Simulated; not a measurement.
# Ce4P2Zn10, a composed functional +U: a self-consistent calculation at fixed positions

Program: an electronic-structure code (development build), plane waves with its own PAW datasets. The cell is a known structure type with other elements put in, then strained and with its atoms displaced. It was generated, and needn't be a real material.

## Input

Lengths are in Å, energies in eV and positions fractional. Keys for the starting density, mixing and convergence are left out.

```yaml
crystal:
  lattice:
    - [4.282083, -0.01416, 0.099654]
    - [2.167315, -8.273964, -0.03883]
    - [-0.2022, -0.096951, -8.719853]
  atoms:
    - { symbol: Ce, position: [0.74171, 0.431541, 0.728794] }
    - { symbol: Ce, position: [0.22929, 0.625751, 0.217077] }
    - { symbol: Ce, position: [0.027868, 0.976943, 0.992798] }
    - { symbol: Ce, position: [0.983978, 0.051392, 0.475752] }
    - { symbol: P, position: [0.422102, 0.11229, 0.753888] }
    - { symbol: P, position: [0.513339, 0.883934, 0.261953] }
    - { symbol: Zn, position: [0.196616, 0.619623, 0.892585] }
    - { symbol: Zn, position: [0.785672, 0.387176, 0.352086] }
    - { symbol: Zn, position: [0.883425, 0.325975, 0.082557] }
    - { symbol: Zn, position: [0.196745, 0.639372, 0.645479] }
    - { symbol: Zn, position: [0.360295, 0.351438, 0.954894] }
    - { symbol: Zn, position: [0.726325, 0.6511, 0.511175] }
    - { symbol: Zn, position: [0.570112, 0.664854, 0.991107] }
    - { symbol: Zn, position: [0.396123, 0.282044, 0.492837] }
    - { symbol: Zn, position: [0.535065, 0.777446, 0.7391] }
    - { symbol: Zn, position: [0.36561, 0.22965, 0.227577] }
kpoints:
  mp_grid: { grid: [4, 2, 2], shift: [0.5, 0.5, 0.0] }
magnetization:
  spin_polarized: false
scf:
  occupations: { method: cold, width: 0.2359 }
hamiltonian:
  pseudopotentials: { kind: paw }
  xc: { exchange: { rpbe: 0.62, rpw86: 0.38 }, correlation: pbe }
  hubbard:
    projectors: all-electron-ortho-atomic
    sites: [{ species: Ce, l: f, u_eff: 2.85 }]
basis:
  ecutwfc: 420
```

## Result

- Free energy: -61269.3827 eV per cell, -3829.3364 eV per atom (its zero depends on the PAW datasets)
- Energy extrapolated to zero smearing: -61269.3306 eV per cell
- Valence electrons: 178
- k-points at the start of the run: 8
- Spin: not polarised

Electrons near each atom are the smooth valence density's integral over a sphere (radii in Å: Ce 1.40, P 1.39, Zn 1.40). The spheres may overlap, only waves up to 11 Å⁻¹ are summed, and the values aren't ionic charges.

| Atom | Electrons |
|---|---|
| Ce 1 | 9.51 |
| Ce 2 | 9.42 |
| Ce 3 | 9.27 |
| Ce 4 | 9.27 |
| P 5 | 4.36 |
| P 6 | 4.41 |
| Zn 7 | 12.39 |
| Zn 8 | 11.51 |
| Zn 9 | 11.57 |
| Zn 10 | 11.94 |
| Zn 11 | 11.64 |
| Zn 12 | 11.59 |
| Zn 13 | 12.06 |
| Zn 14 | 11.52 |
| Zn 15 | 11.61 |
| Zn 16 | 11.44 |

Eigenvalues of the Hubbard occupation matrices (for one spin):

- Ce 1 4f: 0.02 0.02 0.03 0.04 0.04 0.05 0.30
- Ce 2 4f: 0.01 0.02 0.02 0.02 0.02 0.03 0.38
- Ce 3 4f: 0.01 0.01 0.01 0.01 0.02 0.03 0.45
- Ce 4 4f: 0.01 0.01 0.01 0.01 0.01 0.02 0.43

Long-wave Fourier components of the smooth valence density, as its integral over the cell times exp(-iG·r), in electrons:

| h k l | d, Å | Re | Im |
|---|---|---|---|
| 0 0 1 | 8.711 | 6.06 | 4.59 |
| 0 1 0 | 8.265 | -37.5 | -1.03 |
| 0 1 1 | 6.063 | -31.7 | -3.28 |
| 0 1 -1 | 5.931 | 22.8 | 9.03 |
| 0 0 2 | 4.356 | 14.8 | 1.48 |
| 1 1 0 | 4.149 | 7.57 | -6.28 |
| 1 0 0 | 4.135 | -15.8 | -8.82 |
| 0 2 0 | 4.133 | -26.2 | -9.53 |
| 0 1 2 | 3.889 | 2.77 | -7.21 |
| 0 1 -2 | 3.819 | -6.93 | -4.48 |
| 1 0 -1 | 3.811 | -4.15 | -6.12 |
| 1 1 -1 | 3.805 | 11.4 | -1.98 |
| 0 2 1 | 3.766 | 11.8 | 11.6 |
| 0 2 -1 | 3.702 | -11.4 | 4.00 |

This state isn't known to be the ground state.
